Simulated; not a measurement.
# S2La2F2, RPBE: a self-consistent calculation at fixed positions

Program: an electronic-structure code (development build), plane waves with its own PAW datasets. The cell is a known structure type with other elements put in, at an estimated volume. It was generated, and needn't be a real material.

## Input

Lengths are in Å, energies in eV and positions fractional. Keys for the starting density, mixing and convergence are left out.

```yaml
crystal:
  lattice:
    - [4.09577, 0.0, 0.0]
    - [-2.047885, 3.547046, 0.0]
    - [-2.047885, 1.182349, 8.45995]
  atoms:
    - { symbol: S, position: [0.3911, 0.6089, 0.1733] }
    - { symbol: S, position: [0.6089, 0.3911, 0.8267] }
    - { symbol: La, position: [0.5, 0.5, 0.5] }
    - { symbol: F, position: [0.1673, 0.8327, 0.5019] }
    - { symbol: F, position: [0.8327, 0.1673, 0.4981] }
    - { symbol: La, position: [0.0, 0.0, 0.0] }
kpoints:
  mp_grid: { grid: [5, 5, 2], shift: [0.0, 0.0, 0.0] }
magnetization:
  spin_polarized: false
scf:
  occupations: { method: fermi_dirac }
  lower_state_search: "off"
hamiltonian:
  pseudopotentials: { kind: paw }
  xc: rpbe
basis:
  ecutwfc: 420
```

## Result

- Free energy: -15963.0269 eV per cell, -2660.5045 eV per atom (its zero depends on the PAW datasets)
- Energy extrapolated to zero smearing: -15963.0269 eV per cell
- Valence electrons: 48
- k-points at the start of the run: 18
- Spin: not polarised

Electrons near each atom are the smooth valence density's integral over a sphere (radii in Å: S 1.32, La 1.40, F 0.96). The spheres may overlap, only waves up to 11 Å⁻¹ are summed, and the values aren't ionic charges.

| Atom | Electrons |
|---|---|
| S 1 | 5.52 |
| S 2 | 5.52 |
| La 3 | 8.29 |
| F 4 | 6.79 |
| F 5 | 6.79 |
| La 6 | 8.29 |

Long-wave Fourier components of the smooth valence density, as its integral over the cell times exp(-iG·r), in electrons:

| h k l | d, Å | Re | Im |
|---|---|---|---|
| 0 0 1 | 8.460 | -8.51 | 0.00 |
| 0 0 2 | 4.230 | 20.4 | 0.00 |
| 0 1 0 | 3.513 | 0.51 | 0.00 |
| 1 0 0 | 3.513 | 0.51 | 0.00 |
| 1 -1 -1 | 3.513 | 0.51 | 0.00 |
| 0 1 1 | 3.416 | 5.20 | 0.00 |
| 1 0 -1 | 3.416 | 5.20 | 0.00 |
| 1 -1 0 | 3.416 | 5.20 | 0.00 |
| 0 1 -1 | 3.096 | -2.18 | 0.00 |
| 1 0 1 | 3.096 | -2.18 | 0.00 |
| 1 -1 -2 | 3.096 | -2.18 | 0.00 |
| 0 1 2 | 2.908 | 10.6 | 0.00 |
| 1 0 -2 | 2.908 | 10.6 | 0.00 |
| 1 -1 1 | 2.908 | 10.6 | 0.00 |

This state isn't known to be the ground state.
